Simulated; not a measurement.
# F2O2KV, PBEsol +U: a self-consistent calculation at fixed positions

Program: an electronic-structure code (development build), plane waves with its own PAW datasets. The cell is a known structure type with other elements put in, at an estimated volume. It was generated, and needn't be a real material.

## Input

Lengths are in Å, energies in eV and positions fractional. Keys for the starting density, mixing and convergence are left out.

```yaml
crystal:
  lattice:
    - [1.24951, -3.817228, 0.0]
    - [0.0, 2.113116, -3.415737]
    - [5.206037, 3.817228, 0.0]
  atoms:
    - { symbol: F, position: [0.356, 0.644, 0.068] }
    - { symbol: F, position: [0.644, 0.356, 0.932] }
    - { symbol: O, position: [0.102, 0.898, 0.306] }
    - { symbol: O, position: [0.898, 0.102, 0.694] }
    - { symbol: K, position: [0.5, 0.5, 0.5] }
    - { symbol: V, position: [0.0, 0.0, 0.0] }
kpoints:
  mp_grid: { grid: [5, 5, 3], shift: [0.5, 0.5, 0.5] }
magnetization:
  spin_polarized: true
scf:
  occupations: { method: fermi_dirac, width: 0.0111 }
hamiltonian:
  pseudopotentials: { kind: paw }
  xc: pbesol
  hubbard:
    projectors: all-electron-ortho-atomic
    sites: [{ species: V, l: d, u_eff: 3.81 }, { species: F, l: p, u_eff: 0.0 }]
    v: [{ species: [V, F], l: [d, p], v: 0.49, r_cut: 2.826 }]
basis:
  ecutwfc: 420
```

## Result

- Free energy: -7121.0359 eV per cell, -1186.8393 eV per atom (its zero depends on the PAW datasets)
- Energy extrapolated to zero smearing: -7121.0359 eV per cell
- Valence electrons: 48
- k-points at the start of the run: 24
- Spin: collinear
- Total spin moment of the cell: about 0.0 μB

Electrons near each atom are the smooth valence density's integral over a sphere (radii in Å: F 0.96, O 0.95, K 1.40, V 1.40). The spheres may overlap, only waves up to 11 Å⁻¹ are summed, and the values aren't ionic charges. The spin moments are the program's own, from other spheres that don't overlap.

| Atom | Electrons | Spin moment, μB |
|---|---|---|
| F 1 | 6.63 | 0.05 |
| F 2 | 6.63 | 0.05 |
| O 3 | 5.51 | 0.39 |
| O 4 | 5.51 | 0.39 |
| K 5 | 7.94 | 0.01 |
| V 6 | 12.27 | -0.78 |

Long-wave Fourier components of the smooth valence density, as its integral over the cell times exp(-iG·r), in electrons:

| h k l | d, Å | Re | Im |
|---|---|---|---|
| 0 0 1 | 6.025 | 11.6 | 0.00 |
| 0 1 0 | 3.416 | 3.66 | 0.00 |
| 1 0 0 | 3.416 | 3.66 | 0.00 |
| 1 -1 -1 | 3.416 | 3.66 | 0.00 |
| 0 1 1 | 3.246 | 13.9 | 0.00 |
| 1 0 -1 | 3.246 | 13.9 | 0.00 |
| 1 -1 0 | 3.246 | 13.9 | 0.00 |
| 0 0 2 | 3.012 | 13.3 | 0.00 |
| 0 1 -1 | 2.756 | -3.95 | 0.00 |
| 1 0 1 | 2.756 | -3.95 | 0.00 |
| 1 -1 -2 | 2.756 | -3.95 | 0.00 |
| 0 1 2 | 2.506 | -3.05 | 0.00 |
| 1 -1 1 | 2.506 | -3.05 | 0.00 |
| 1 0 -2 | 2.506 | -3.05 | 0.00 |

This state isn't known to be the ground state.
